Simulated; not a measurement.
# TmGa2, r2SCAN: a self-consistent calculation at fixed positions

Program: an electronic-structure code (development build), plane waves with its own PAW datasets. The cell is a known structure type with other elements put in, then strained and with its atoms displaced. It was generated, and needn't be a real material.

## Input

Lengths are in Å, energies in eV and positions fractional. Keys for the starting density, mixing and convergence are left out.

```yaml
crystal:
  lattice:
    - [1.948022, 3.373591, 6.0e-05]
    - [-1.948628, 3.373941, 0.000185]
    - [-0.000146, 0.000166, 4.550704]
  atoms:
    - { symbol: Tm, position: [0.00994, 0.985927, 0.977898] }
    - { symbol: Ga, position: [0.352882, 0.327538, 0.512363] }
    - { symbol: Ga, position: [0.672216, 0.67924, 0.518895] }
kpoints:
  mp_grid: { grid: [5, 5, 4], shift: [0.0, 0.0, 0.0] }
magnetization:
  spin_polarized: false
scf:
  occupations: { method: cold, width: 0.0251 }
  lower_state_search: standard
hamiltonian:
  pseudopotentials: { kind: paw }
  xc: r2scan
basis:
  ecutwfc: 500
```

## Result

- Free energy: -20503.5468 eV per cell, -6834.5156 eV per atom (its zero depends on the PAW datasets)
- Energy extrapolated to zero smearing: -20503.5476 eV per cell
- Valence electrons: 49
- k-points at the start of the run: 51
- Spin: not polarised

Electrons near each atom are the smooth valence density's integral over a sphere (radii in Å: Tm 1.40, Ga 1.40). The spheres may overlap, only waves up to 11 Å⁻¹ are summed, and the values aren't ionic charges.

| Atom | Electrons |
|---|---|
| Tm 1 | 20.82 |
| Ga 2 | 12.61 |
| Ga 3 | 12.61 |

Long-wave Fourier components of the smooth valence density, as the integral over the cell of the density times exp(-iG·r), in electrons:

| h k l | d, Å | Re | Im |
|---|---|---|---|
| 0 0 1 | 4.551 | -2.96 | 4.80 |
| 0 1 0 | 3.375 | 7.98 | 1.67 |
| 1 0 0 | 3.374 | 6.31 | -0.22 |
| 1 1 0 | 3.374 | 6.87 | 1.44 |
| 0 1 1 | 2.711 | 21.8 | 2.46 |
| 0 1 -1 | 2.711 | 22.8 | -0.14 |
| 1 0 -1 | 2.710 | 24.1 | -2.79 |
| 1 0 1 | 2.710 | 23.6 | -0.44 |
| 1 1 1 | 2.710 | 23.6 | 0.64 |
| 1 1 -1 | 2.710 | 23.2 | -1.69 |
| 0 0 2 | 2.275 | 27.4 | 0.61 |
| 1 -1 0 | 1.948 | 24.6 | -2.48 |
| 1 2 0 | 1.948 | 24.6 | -0.32 |
| 2 1 0 | 1.948 | 24.6 | -2.81 |

This state isn't known to be the ground state. Spin polarisation was switched off, and a magnetic state may lie much lower.
